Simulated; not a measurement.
# CaMg2Bi2, PBE: a self-consistent calculation at fixed positions

Program: an electronic-structure code (development build), plane waves with its own PAW datasets. The cell is strained, with displaced atoms. It was generated, and needn't be a real material.

## Input

Lengths are in Å, energies in eV and positions fractional. Keys for the starting density, mixing and convergence are left out.

```yaml
crystal:
  lattice:
    - [4.636151, -0.012062, -0.05756]
    - [-2.328521, 3.988677, 0.021443]
    - [-0.093235, -0.013723, 7.485371]
  atoms:
    - { symbol: Ca, position: [0.999488, 0.994167, 0.014574] }
    - { symbol: Mg, position: [0.369143, 0.710595, 0.63189] }
    - { symbol: Mg, position: [0.707189, 0.347995, 0.376395] }
    - { symbol: Bi, position: [0.331752, 0.687291, 0.205977] }
    - { symbol: Bi, position: [0.658435, 0.340839, 0.757413] }
kpoints:
  mp_grid: { grid: [5, 5, 3], shift: [0.0, 0.0, 0.5] }
magnetization:
  spin_polarized: false
scf:
  occupations: { method: fermi_dirac }
  lower_state_search: "off"
hamiltonian:
  pseudopotentials: { kind: paw }
  xc: pbe
basis:
  ecutwfc: 420
```

## Result

- Free energy: -30459.7396 eV per cell, -6091.9479 eV per atom (its zero depends on the PAW datasets)
- Energy extrapolated to zero smearing: -30459.7388 eV per cell
- Valence electrons: 60
- k-points at the start of the run: 38
- Spin: not polarised

Electrons near each atom are the smooth valence density's integral over a sphere (radii in Å: Ca 1.40, Mg 1.40, Bi 1.40). The spheres may overlap, only waves up to 11 Å⁻¹ are summed, and the values aren't ionic charges.

| Atom | Electrons |
|---|---|
| Ca 1 | 8.50 |
| Mg 2 | 8.94 |
| Mg 3 | 8.90 |
| Bi 4 | 13.11 |
| Bi 5 | 13.11 |

Long-wave Fourier components of the smooth valence density, as its integral over the cell times exp(-iG·r), in electrons:

| h k l | d, Å | Re | Im |
|---|---|---|---|
| 0 0 1 | 7.484 | 0.24 | 0.02 |
| 1 -1 0 | 4.015 | -13.1 | -1.00 |
| 1 0 0 | 3.997 | -11.3 | 1.51 |
| 0 1 0 | 3.983 | -9.15 | 2.30 |
| 0 0 2 | 3.742 | -12.2 | -5.45 |
| 1 -1 -1 | 3.568 | 3.91 | -0.14 |
| 1 0 -1 | 3.560 | 16.3 | 0.34 |
| 0 1 -1 | 3.521 | 3.02 | 2.16 |
| 0 1 1 | 3.510 | 15.8 | 1.21 |
| 1 -1 1 | 3.510 | 17.4 | 2.71 |
| 1 0 1 | 3.492 | 3.33 | -6.87 |
| 1 -1 -2 | 2.765 | -2.39 | 0.47 |
| 1 0 -2 | 2.764 | 27.7 | -3.48 |
| 0 1 -2 | 2.732 | -4.81 | 2.02 |

This state isn't known to be the ground state.
